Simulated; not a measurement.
# Ag6Se4Rb2, r2SCAN: a self-consistent calculation at fixed positions

Program: an electronic-structure code (development build), plane waves with its own PAW datasets. The cell is a known structure type with other elements put in, at an estimated volume. It was generated, and needn't be a real material.

## Input

Lengths are in Å, energies in eV and positions fractional. Keys for the starting density, mixing and convergence are left out.

```yaml
crystal:
  lattice:
    - [0.0, 4.445699, 0.0]
    - [8.447502, -2.222849, 0.0]
    - [3.453856, 0.0, -8.121002]
  atoms:
    - { symbol: Ag, position: [0.6925, 0.385, 0.542] }
    - { symbol: Ag, position: [0.3075, 0.615, 0.458] }
    - { symbol: Se, position: [0.5204, 0.0408, 0.7735] }
    - { symbol: Se, position: [0.4796, 0.9592, 0.2265] }
    - { symbol: Se, position: [0.2018, 0.4036, 0.2991] }
    - { symbol: Se, position: [0.7982, 0.5964, 0.7009] }
    - { symbol: Ag, position: [0.0622, 0.1244, 0.5922] }
    - { symbol: Ag, position: [0.9378, 0.8756, 0.4078] }
    - { symbol: Rb, position: [0.1347, 0.2694, 0.9535] }
    - { symbol: Rb, position: [0.8653, 0.7306, 0.0465] }
    - { symbol: Ag, position: [0.5878, 0.1756, 0.3745] }
    - { symbol: Ag, position: [0.4122, 0.8244, 0.6255] }
kpoints:
  mp_grid: { grid: [4, 3, 3], shift: [0.5, 0.5, 0.5] }
magnetization:
  spin_polarized: false
scf:
  occupations: { method: fermi_dirac, width: 0.0402 }
  lower_state_search: "off"
hamiltonian:
  pseudopotentials: { kind: paw }
  xc: r2scan
basis:
  ecutwfc: 500
```

## Result

- Free energy: -74098.3557 eV per cell, -6174.8630 eV per atom (its zero depends on the PAW datasets)
- Energy extrapolated to zero smearing: -74098.3557 eV per cell
- Valence electrons: 196
- k-points at the start of the run: 18
- Spin: not polarised

Electrons near each atom are the smooth valence density's integral over a sphere (radii in Å: Ag 1.40, Se 1.40, Rb 1.40). The spheres may overlap, only waves up to 11 Å⁻¹ are summed, and the values aren't ionic charges.

| Atom | Electrons |
|---|---|
| Ag 1 | 18.04 |
| Ag 2 | 18.04 |
| Se 3 | 15.04 |
| Se 4 | 15.04 |
| Se 5 | 15.00 |
| Se 6 | 15.00 |
| Ag 7 | 18.08 |
| Ag 8 | 18.08 |
| Rb 9 | 7.45 |
| Rb 10 | 7.45 |
| Ag 11 | 18.06 |
| Ag 12 | 18.06 |

Long-wave Fourier components of the smooth valence density, as its integral over the cell times exp(-iG·r), in electrons:

| h k l | d, Å | Re | Im |
|---|---|---|---|
| 0 0 1 | 8.121 | -79.2 | 0.00 |
| 0 1 0 | 7.774 | 17.1 | 0.00 |
| 0 1 1 | 7.196 | -3.63 | 0.00 |
| 0 1 -1 | 4.761 | 10.0 | 0.00 |
| 0 1 2 | 4.369 | -4.72 | 0.00 |
| 1 -1 0 | 4.274 | -19.0 | 0.00 |
| 1 0 0 | 4.274 | -19.0 | 0.00 |
| 0 2 1 | 4.205 | 25.1 | 0.00 |
| 0 0 2 | 4.061 | 1.56 | 0.00 |
| 1 -1 -1 | 3.962 | -7.94 | 0.00 |
| 1 0 1 | 3.962 | -7.94 | 0.00 |
| 0 2 0 | 3.887 | 6.74 | 0.00 |
| 1 0 -1 | 3.625 | 19.0 | 0.00 |
| 1 -1 1 | 3.625 | 19.0 | 0.00 |

This state isn't known to be the ground state.
